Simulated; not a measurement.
# NBe2, B3LYP: a self-consistent calculation at fixed positions

Program: an electronic-structure code (development build), plane waves with its own PAW datasets. The system is an isolated atom, molecule or cluster in a periodic box.

## Input

Lengths are in Å, energies in eV and positions fractional. Keys for the starting density, mixing and convergence are left out.

```yaml
crystal:
  lattice:
    - [14.646626, 0.0, 0.0]
    - [0.0, 12.55148, 0.0]
    - [0.0, 0.0, 13.253063]
  atoms:
    - { symbol: "N", position: [0.488853066, 0.485447433, 0.534962231] }
    - { symbol: Be, position: [0.592639485, 0.524641142, 0.549805413] }
    - { symbol: Be, position: [0.407360515, 0.475358858, 0.450194587] }
kpoints:
  mp_grid: { grid: [1, 1, 1], shift: [0, 0, 0] }
magnetization:
  spin_polarized: false
scf:
  occupations: { method: gaussian, width: 0.0302 }
hamiltonian:
  pseudopotentials: { kind: paw }
  xc: b3lyp
basis:
  ecutwfc: 420
```

## Result

- Free energy: -566.0904 eV per cell, -188.6968 eV per atom (its zero depends on the PAW datasets)
- Valence electrons: 9
- k-points at the start of the run: 1
- Spin: not polarised

Electrons near each atom are the smooth valence density's integral over a sphere (radii in Å: N 1.02, Be 1.31). The spheres may overlap, only waves up to 11 Å⁻¹ are summed, and the values aren't ionic charges.

| Atom | Electrons |
|---|---|
| N 1 | 4.73 |
| Be 2 | 1.83 |
| Be 3 | 1.73 |

Long-wave Fourier components of the smooth valence density, as its integral over the cell times exp(-iG·r), in electrons:

| h k l | d, Å | Re | Im |
|---|---|---|---|
| 1 0 0 | 14.647 | -8.20 | -0.40 |
| 0 0 1 | 13.253 | -8.32 | 1.20 |
| 0 1 0 | 12.552 | -8.47 | -0.50 |
| 1 0 1 | 9.827 | 7.29 | -0.80 |
| 1 0 -1 | 9.827 | 7.95 | 1.54 |
| 1 1 0 | 9.531 | 7.52 | 0.88 |
| 1 -1 0 | 9.531 | 7.98 | -0.11 |
| 0 1 1 | 9.113 | 7.83 | -0.68 |
| 0 1 -1 | 9.113 | 7.86 | 1.63 |
| 1 1 1 | 7.738 | -6.73 | 0.30 |
| 1 1 -1 | 7.738 | -7.28 | -1.95 |
| 1 -1 1 | 7.738 | -7.11 | 1.25 |
| 1 -1 -1 | 7.738 | -7.72 | -1.03 |
| 2 0 0 | 7.323 | 6.38 | 0.74 |

This state isn't known to be the ground state.
